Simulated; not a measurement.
# Na2TeC2AlPO4, r2SCAN: a self-consistent calculation at fixed positions

Program: an electronic-structure code (development build), plane waves with its own PAW datasets. The cell is a stack of two films. It was generated, and needn't be a real material.

## Input

Lengths are in Å, energies in eV and positions fractional. Keys for the starting density, mixing and convergence are left out.

```yaml
crystal:
  lattice:
    - [4.900258, 0.004814, 0.016517]
    - [-1.978522, 4.492496, 0.001633]
    - [0.030249, 0.01672, 9.035984]
  atoms:
    - { symbol: Na, position: [0.030213, 0.550034, 0.392608] }
    - { symbol: Na, position: [0.782091, 0.786245, 0.125828] }
    - { symbol: Te, position: [0.357689, 0.166114, 0.259344] }
    - { symbol: C, position: [0.606349, 0.999695, 0.459651] }
    - { symbol: C, position: [0.190362, 0.353956, 0.052277] }
    - { symbol: Al, position: [0.857357, 0.026202, 0.871767] }
    - { symbol: P, position: [0.532873, 0.387507, 0.760201] }
    - { symbol: O, position: [0.765406, 0.640075, 0.628579] }
    - { symbol: O, position: [0.800494, 0.610282, 0.903171] }
    - { symbol: O, position: [0.460113, 0.000218, 0.804087] }
    - { symbol: O, position: [0.111233, 0.319942, 0.712471] }
kpoints:
  mp_grid: { grid: [4, 4, 2], shift: [0.0, 0.0, 0.5] }
magnetization:
  spin_polarized: false
scf:
  occupations: { method: fermi_dirac }
  lower_state_search: "off"
hamiltonian:
  pseudopotentials: { kind: paw }
  xc: r2scan
basis:
  ecutwfc: 500
```

## Result

- Free energy: -14037.4119 eV per cell, -1276.1284 eV per atom (its zero depends on the PAW datasets)
- Energy extrapolated to zero smearing: -14037.3259 eV per cell
- Valence electrons: 74
- k-points at the start of the run: 16
- Spin: not polarised

Electrons near each atom are the smooth valence density's integral over a sphere (radii in Å: Na 1.40, Te 1.40, C 1.06, Al 1.40, P 1.39, O 0.95). The spheres may overlap, only waves up to 11 Å⁻¹ are summed, and the values aren't ionic charges.

| Atom | Electrons |
|---|---|
| Na 1 | 8.22 |
| Na 2 | 8.41 |
| Te 3 | 14.05 |
| C 4 | 2.98 |
| C 5 | 3.17 |
| Al 6 | 2.20 |
| P 7 | 5.27 |
| O 8 | 5.55 |
| O 9 | 5.65 |
| O 10 | 5.59 |
| O 11 | 5.48 |

Long-wave Fourier components of the smooth valence density, as its integral over the cell times exp(-iG·r), in electrons:

| h k l | d, Å | Re | Im |
|---|---|---|---|
| 0 0 1 | 9.036 | 1.64 | -3.51 |
| 0 0 2 | 4.518 | -15.5 | 2.87 |
| 0 1 0 | 4.494 | -3.61 | -2.61 |
| 1 0 0 | 4.487 | -0.74 | 2.44 |
| 1 -1 0 | 4.107 | 7.41 | -13.2 |
| 1 0 1 | 4.031 | -10.5 | 4.21 |
| 0 1 1 | 4.030 | 0.78 | -3.42 |
| 0 1 -1 | 4.018 | 6.44 | 8.36 |
| 1 0 -1 | 4.006 | 5.88 | 3.33 |
| 1 -1 1 | 3.744 | 4.75 | -3.11 |
| 1 -1 -1 | 3.733 | 17.8 | 2.19 |
| 1 0 2 | 3.196 | 15.2 | 11.0 |
| 0 1 2 | 3.192 | -3.67 | 11.5 |
| 0 1 -2 | 3.180 | -10.8 | 14.4 |

This state isn't known to be the ground state.
